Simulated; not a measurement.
# H4Al4Sr2, r2SCAN: a self-consistent calculation at fixed positions

Program: an electronic-structure code (development build), plane waves with its own PAW datasets. The cell is a slab in vacuum. It was generated, and needn't be a real material.

## Input

Lengths are in Å, energies in eV and positions fractional. Keys for the starting density, mixing and convergence are left out.

```yaml
crystal:
  lattice:
    - [6.571178, 0.0, 0.0]
    - [1.839547, -6.454948, 0.0]
    - [0.0, 0.0, 13.43519]
  atoms:
    - { symbol: H, position: [0.409123, 0.120137, 0.079393] }
    - { symbol: H, position: [0.000133, 0.669014, 0.265973] }
    - { symbol: H, position: [0.993947, 0.352559, 0.12454] }
    - { symbol: H, position: [0.571498, 0.955604, 0.263082] }
    - { symbol: Al, position: [0.603992, 0.218928, 0.036117] }
    - { symbol: Al, position: [0.122477, 0.827093, 0.189061] }
    - { symbol: Al, position: [0.237433, 0.587312, 0.027092] }
    - { symbol: Al, position: [0.855832, 0.164195, 0.182831] }
    - { symbol: Sr, position: [0.714899, 0.670555, 0.1391] }
    - { symbol: Sr, position: [0.337014, 0.253382, 0.253268] }
kpoints:
  mp_grid: { grid: [3, 3, 1], shift: [0.0, 0.5, 0.0] }
magnetization:
  spin_polarized: false
scf:
  occupations: { method: fermi_dirac }
  lower_state_search: "off"
hamiltonian:
  pseudopotentials: { kind: paw }
  xc: r2scan
basis:
  ecutwfc: 500
```

## Result

- Free energy: -9332.6215 eV per cell, -933.2622 eV per atom (its zero depends on the PAW datasets)
- Energy extrapolated to zero smearing: -9332.5865 eV per cell
- Valence electrons: 36
- k-points at the start of the run: 5
- Spin: not polarised

Electrons near each atom are the smooth valence density's integral over a sphere (radii in Å: H 0.66, Al 1.40, Sr 1.40). The spheres may overlap, only waves up to 11 Å⁻¹ are summed, and the values aren't ionic charges.

| Atom | Electrons |
|---|---|
| H 1 | 0.67 |
| H 2 | 0.64 |
| H 3 | 0.63 |
| H 4 | 0.64 |
| Al 5 | 1.96 |
| Al 6 | 2.02 |
| Al 7 | 1.70 |
| Al 8 | 2.04 |
| Sr 9 | 7.98 |
| Sr 10 | 8.00 |

Long-wave Fourier components of the smooth valence density, as its integral over the cell times exp(-iG·r), in electrons:

| h k l | d, Å | Re | Im |
|---|---|---|---|
| 0 0 1 | 13.435 | 15.0 | -26.1 |
| 0 0 2 | 6.718 | -10.2 | -14.1 |
| 0 1 0 | 6.455 | -2.59 | -2.15 |
| 1 0 0 | 6.320 | -4.24 | 0.54 |
| 0 1 1 | 5.818 | -5.09 | 2.91 |
| 0 1 -1 | 5.818 | -0.46 | 1.24 |
| 1 0 1 | 5.718 | -1.65 | 6.55 |
| 1 0 -1 | 5.718 | -0.98 | 0.79 |
| 1 1 0 | 5.300 | -9.28 | 2.99 |
| 1 1 1 | 4.930 | 0.09 | 8.38 |
| 1 1 -1 | 4.930 | -3.11 | -9.40 |
| 0 1 2 | 4.654 | 2.64 | 6.10 |
| 0 1 -2 | 4.654 | -5.51 | 1.06 |
| 1 0 2 | 4.603 | 7.35 | 3.53 |

This state isn't known to be the ground state.
